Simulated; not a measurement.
# Ba3P3Na3, a composed functional: a self-consistent calculation at fixed positions

Program: an electronic-structure code (development build), plane waves with its own PAW datasets. The cell is strained, with displaced atoms. It was generated, and needn't be a real material.

## Input

Lengths are in Å, energies in eV and positions fractional. Keys for the starting density, mixing and convergence are left out.

```yaml
crystal:
  lattice:
    - [4.078922, 7.022241, 0.004401]
    - [-4.043667, 7.001886, 0.032051]
    - [-0.016283, 0.012394, 4.746551]
  atoms:
    - { symbol: Ba, position: [0.57247, 0.437636, 0.501539] }
    - { symbol: Ba, position: [0.421747, 0.007304, 0.510349] }
    - { symbol: Ba, position: [0.98945, 0.586432, 0.501405] }
    - { symbol: P, position: [0.34267, 0.337382, 0.98087] }
    - { symbol: P, position: [0.676762, 0.660274, 0.995518] }
    - { symbol: Na, position: [0.240466, 0.768634, 0.992445] }
    - { symbol: Na, position: [0.768727, 0.007865, 0.979369] }
    - { symbol: Na, position: [0.999552, 0.240262, 0.961159] }
    - { symbol: P, position: [0.996951, 0.009658, 0.496328] }
kpoints:
  mp_grid: { grid: [3, 3, 4], shift: [0.0, 0.5, 0.0] }
magnetization:
  spin_polarized: false
scf:
  occupations: { method: methfessel_paxton, width: 0.0184 }
  lower_state_search: "off"
hamiltonian:
  pseudopotentials: { kind: paw }
  xc:
    exchange: { pbe: { weight: 1.0, kappa: 0.706, mu: 0.1651 } }
    correlation: lyp
basis:
  ecutwfc: 420
```

## Result

- Free energy: -24351.9229 eV per cell, -2705.7692 eV per atom (its zero depends on the PAW datasets)
- Energy extrapolated to zero smearing: -24351.9229 eV per cell
- Valence electrons: 72
- k-points at the start of the run: 19
- Spin: not polarised

Electrons near each atom are the smooth valence density's integral over a sphere (radii in Å: Ba 1.40, P 1.39, Na 1.40). The spheres may overlap, only waves up to 11 Å⁻¹ are summed, and the values aren't ionic charges.

| Atom | Electrons |
|---|---|
| Ba 1 | 7.36 |
| Ba 2 | 7.35 |
| Ba 3 | 7.36 |
| P 4 | 4.32 |
| P 5 | 4.35 |
| Na 6 | 8.30 |
| Na 7 | 8.30 |
| Na 8 | 8.31 |
| P 9 | 4.28 |

Long-wave Fourier components of the smooth valence density, as the integral over the cell of the density times exp(-iG·r), in electrons:

| h k l | d, Å | Re | Im |
|---|---|---|---|
| 1 0 0 | 7.044 | 3.61 | 0.60 |
| 0 1 0 | 7.013 | 3.32 | -0.07 |
| 1 1 0 | 7.012 | 4.17 | -0.80 |
| 0 0 1 | 4.746 | 8.08 | 4.21 |
| 1 -1 0 | 4.061 | -2.30 | 3.57 |
| 2 1 0 | 4.060 | -3.50 | -4.49 |
| 1 2 0 | 4.043 | -2.19 | 4.72 |
| 0 1 1 | 3.946 | 8.12 | 0.57 |
| 1 0 -1 | 3.942 | 6.65 | -1.40 |
| 1 1 1 | 3.940 | 7.88 | 0.15 |
| 1 0 1 | 3.930 | 6.19 | 1.21 |
| 1 1 -1 | 3.921 | 6.47 | 0.01 |
| 0 1 -1 | 3.915 | 4.72 | -1.50 |
| 2 0 0 | 3.522 | 2.75 | 2.00 |

This state isn't known to be the ground state.
